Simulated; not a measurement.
# Nd2NO3In, PBE: a self-consistent calculation at fixed positions

Program: an electronic-structure code (development build), plane waves with its own PAW datasets. The cell is a known structure type with other elements put in, then strained and with its atoms displaced. It was generated, and needn't be a real material.

## Input

Lengths are in Å, energies in eV and positions fractional. Keys for the starting density, mixing and convergence are left out.

```yaml
crystal:
  lattice:
    - [-0.004602, 3.715112, -0.002498]
    - [3.732011, -0.004602, 0.003718]
    - [1.857416, 1.859479, -6.293728]
  atoms:
    - { symbol: Nd, position: [0.653977, 0.661464, 0.707472] }
    - { symbol: "N", position: [0.175735, 0.164724, 0.670214] }
    - { symbol: O, position: [0.524385, 0.011675, 0.981454] }
    - { symbol: O, position: [0.99663, 0.515514, 0.982915] }
    - { symbol: In, position: [0.000182, 0.005854, 0.987668] }
    - { symbol: O, position: [0.831251, 0.822099, 0.333449] }
    - { symbol: Nd, position: [0.350062, 0.351257, 0.274419] }
kpoints:
  mp_grid: { grid: [5, 5, 3], shift: [0.5, 0.0, 0.5] }
magnetization:
  spin_polarized: false
scf:
  occupations: { method: fermi_dirac }
  lower_state_search: "off"
hamiltonian:
  pseudopotentials: { kind: paw }
  xc: pbe
basis:
  ecutwfc: 420
```

## Result

- Free energy: -22345.2523 eV per cell, -3192.1789 eV per atom (its zero depends on the PAW datasets)
- Energy extrapolated to zero smearing: -22344.7053 eV per cell
- Valence electrons: 64
- k-points at the start of the run: 38
- Spin: not polarised

Electrons near each atom are the smooth valence density's integral over a sphere (radii in Å: Nd 1.40, N 1.02, O 0.95, In 1.40). The spheres may overlap, only waves up to 11 Å⁻¹ are summed, and the values aren't ionic charges.

| Atom | Electrons |
|---|---|
| Nd 1 | 11.59 |
| N 2 | 4.85 |
| O 3 | 5.98 |
| O 4 | 5.96 |
| In 5 | 13.54 |
| O 6 | 5.66 |
| Nd 7 | 11.55 |

Long-wave Fourier components of the smooth valence density, as its integral over the cell times exp(-iG·r), in electrons:

| h k l | d, Å | Re | Im |
|---|---|---|---|
| 0 0 1 | 6.294 | 12.5 | 1.14 |
| 0 1 0 | 3.580 | 3.90 | 1.17 |
| 0 1 1 | 3.576 | 2.39 | -0.33 |
| 1 0 1 | 3.564 | 2.58 | 0.03 |
| 1 0 0 | 3.562 | 3.70 | 1.71 |
| 0 0 2 | 3.147 | 0.04 | 2.71 |
| 0 1 -1 | 2.791 | 10.5 | -2.21 |
| 0 1 2 | 2.786 | 9.53 | 1.54 |
| 1 0 2 | 2.783 | 9.50 | 3.04 |
| 1 0 -1 | 2.780 | 10.5 | -0.46 |
| 1 -1 0 | 2.636 | 16.7 | -0.09 |
| 1 1 1 | 2.630 | 16.5 | 0.77 |
| 1 -1 1 | 2.434 | -6.96 | -1.19 |
| 1 -1 -1 | 2.429 | -6.54 | 1.61 |

This state isn't known to be the ground state.
